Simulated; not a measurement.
# N2, PBE: a self-consistent calculation at fixed positions

Program: an electronic-structure code (development build), plane waves with its own PAW datasets. The cell is a known structure type with other elements put in, then strained and with its atoms displaced. It was generated, and needn't be a real material.

## Input

Lengths are in Å, energies in eV and positions fractional. Keys for the starting density, mixing and convergence are left out.

```yaml
crystal:
  lattice:
    - [0.018905, 1.986528, 2.020612]
    - [2.039209, 0.001525, 2.037993]
    - [2.061655, 2.026354, -0.020921]
  atoms:
    - { symbol: "N", position: [0.993115, 0.990343, 0.006918] }
    - { symbol: "N", position: [0.514469, 0.486226, 0.523453] }
kpoints:
  mp_grid: { grid: [8, 8, 7], shift: [0.0, 0.5, 0.5] }
magnetization:
  spin_polarized: false
scf:
  occupations: { method: fermi_dirac }
  lower_state_search: "off"
hamiltonian:
  pseudopotentials: { kind: paw }
  xc: pbe
basis:
  ecutwfc: 420
```

## Result

- Free energy: -761.0767 eV per cell, -380.5383 eV per atom (its zero depends on the PAW datasets)
- Energy extrapolated to zero smearing: -761.0695 eV per cell
- Valence electrons: 10
- k-points at the start of the run: 224
- Spin: not polarised

Electrons near each atom are the smooth valence density's integral over a sphere (radii in Å: N 1.02). The spheres may overlap, only waves up to 11 Å⁻¹ are summed, and the values aren't ionic charges.

| Atom | Electrons |
|---|---|
| N 1 | 4.30 |
| N 2 | 4.30 |

Long-wave Fourier components of the smooth valence density, as its integral over the cell times exp(-iG·r), in electrons:

| h k l | d, Å | Re | Im |
|---|---|---|---|
| 0 0 1 | 2.375 | 0.02 | 0.24 |
| 1 1 1 | 2.342 | 0.02 | 0.48 |
| 0 1 0 | 2.340 | 0.00 | -0.06 |
| 1 0 0 | 2.313 | 0.01 | 0.30 |
| 0 1 1 | 2.041 | 3.93 | -0.09 |
| 1 1 0 | 2.039 | 3.92 | 0.20 |
| 1 0 1 | 2.005 | 3.78 | -0.45 |
| 1 1 2 | 1.445 | 1.73 | -0.25 |
| 1 0 -1 | 1.444 | 1.75 | 0.13 |
| 0 1 -1 | 1.444 | 1.74 | 0.30 |
| 1 2 1 | 1.442 | 1.74 | 0.05 |
| 2 1 1 | 1.417 | 1.62 | -0.11 |
| 1 -1 0 | 1.416 | 1.64 | -0.16 |
| 0 1 2 | 1.238 | 0.01 | 0.06 |

This state isn't known to be the ground state.
